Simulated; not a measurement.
# Ag2Cl2, Hartree-Fock: a self-consistent calculation at fixed positions

Program: an electronic-structure code (development build), plane waves with its own PAW datasets. The cell is strained, with displaced atoms. It was generated, and needn't be a real material.

## Input

Lengths are in Å, energies in eV and positions fractional. Keys for the starting density, mixing and convergence are left out.

```yaml
crystal:
  lattice:
    - [-2.616933, 0.043454, 2.748717]
    - [2.751505, -0.009767, 2.883289]
    - [-0.053221, 5.224296, 0.033687]
  atoms:
    - { symbol: Ag, position: [0.026164, 0.044837, 0.0384] }
    - { symbol: Ag, position: [0.504304, 0.419988, 0.477358] }
    - { symbol: Cl, position: [0.974593, 0.048526, 0.48819] }
    - { symbol: Cl, position: [0.50929, 0.440995, 0.068566] }
kpoints:
  mp_grid: { grid: [3, 3, 2], shift: [0, 0, 0] }
magnetization:
  spin_polarized: false
scf:
  occupations: { method: cold, width: 0.2616 }
hamiltonian:
  pseudopotentials: { kind: paw }
  xc: hf
basis:
  ecutwfc: 420
```

## Result

The hybrid ran on the mesh above. Its free energy and density were then corrected to a 5×5×4 mesh, by adding the change that a PBE run showed between the two meshes.

- Free energy: -17197.3009 eV per cell, -4299.3252 eV per atom (its zero depends on the PAW datasets)
- Valence electrons: 52
- k-points at the start of the run: 10
- Spin: not polarised

Electrons near each atom are the smooth valence density's integral over a sphere (radii in Å: Ag 1.40, Cl 1.28). The spheres may overlap, only waves up to 11 Å⁻¹ are summed, and the values aren't ionic charges.

| Atom | Electrons |
|---|---|
| Ag 1 | 18.12 |
| Ag 2 | 18.40 |
| Cl 3 | 6.51 |
| Cl 4 | 6.57 |

Long-wave Fourier components of the smooth valence density, as its integral over the cell times exp(-iG·r), in electrons:

| h k l | d, Å | Re | Im |
|---|---|---|---|
| 0 0 1 | 5.223 | -0.81 | -9.03 |
| 0 1 0 | 3.981 | 1.37 | -14.5 |
| 1 0 0 | 3.790 | -0.23 | -0.98 |
| 0 1 -1 | 3.175 | 19.3 | 2.78 |
| 0 1 1 | 3.157 | 14.4 | 2.44 |
| 1 0 1 | 3.102 | 18.0 | -2.76 |
| 1 0 -1 | 3.034 | 18.5 | -2.81 |
| 1 1 0 | 2.813 | 28.0 | 0.83 |
| 1 -1 0 | 2.681 | 27.1 | -4.46 |
| 0 0 2 | 2.612 | 25.8 | -3.83 |
| 1 1 1 | 2.491 | -0.45 | -13.5 |
| 1 1 -1 | 2.463 | -0.21 | -3.51 |
| 1 -1 1 | 2.406 | 0.23 | -0.33 |
| 1 -1 -1 | 2.366 | 1.79 | 9.32 |

This state isn't known to be the ground state.
